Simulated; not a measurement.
# Fe5Rb, LDA: a self-consistent calculation at fixed positions

Program: an electronic-structure code (development build), plane waves with its own PAW datasets. The cell is a known structure type with other elements put in, at an estimated volume. It was generated, and needn't be a real material.

## Input

Lengths are in Å, energies in eV and positions fractional. Keys for the starting density, mixing and convergence are left out.

```yaml
crystal:
  lattice:
    - [5.413147, 0.0, 0.0]
    - [-2.706573, 4.687927, 0.0]
    - [0.0, 0.0, 4.283162]
  atoms:
    - { symbol: Fe, position: [0.3333, 0.6667, 0.0] }
    - { symbol: Fe, position: [0.6666, 0.3333, 0.0] }
    - { symbol: Fe, position: [0.5, 0.0, 0.5] }
    - { symbol: Fe, position: [0.5, 0.5, 0.5] }
    - { symbol: Fe, position: [0.0, 0.5, 0.5] }
    - { symbol: Rb, position: [0.0, 0.0, 0.0] }
kpoints:
  mp_grid: { grid: [4, 4, 4], shift: [0.0, 0.0, 0.5] }
magnetization:
  spin_polarized: false
scf:
  occupations: { method: fermi_dirac }
  lower_state_search: "off"
hamiltonian:
  pseudopotentials: { kind: paw }
  xc: lda
basis:
  ecutwfc: 420
```

## Result

- Free energy: -25260.9982 eV per cell, -4210.1664 eV per atom (its zero depends on the PAW datasets)
- Energy extrapolated to zero smearing: -25260.6110 eV per cell
- Valence electrons: 89
- k-points at the start of the run: 14
- Spin: not polarised

Electrons near each atom are the smooth valence density's integral over a sphere (radii in Å: Fe 1.40, Rb 1.40). The spheres may overlap, only waves up to 11 Å⁻¹ are summed, and the values aren't ionic charges.

| Atom | Electrons |
|---|---|
| Fe 1 | 15.36 |
| Fe 2 | 15.36 |
| Fe 3 | 15.40 |
| Fe 4 | 15.40 |
| Fe 5 | 15.40 |
| Rb 6 | 7.55 |

Long-wave Fourier components of the smooth valence density, as its integral over the cell times exp(-iG·r), in electrons:

| h k l | d, Å | Re | Im |
|---|---|---|---|
| 0 1 0 | 4.688 | -21.2 | 0.00 |
| 1 0 0 | 4.688 | -21.2 | 0.00 |
| 1 -1 0 | 4.688 | -21.2 | 0.00 |
| 0 0 1 | 4.283 | -7.45 | 0.00 |
| 0 1 1 | 3.162 | 4.46 | 0.00 |
| 0 1 -1 | 3.162 | 4.46 | 0.00 |
| 1 0 1 | 3.162 | 4.45 | 0.00 |
| 1 0 -1 | 3.162 | 4.45 | 0.00 |
| 1 -1 1 | 3.162 | 4.45 | 0.00 |
| 1 -1 -1 | 3.162 | 4.45 | 0.00 |
| 1 -2 0 | 2.707 | 14.3 | 0.01 |
| 1 1 0 | 2.707 | 14.3 | 0.01 |
| 2 -1 0 | 2.707 | 14.3 | 0.01 |
| 0 2 0 | 2.344 | 22.0 | 0.00 |

This state isn't known to be the ground state.
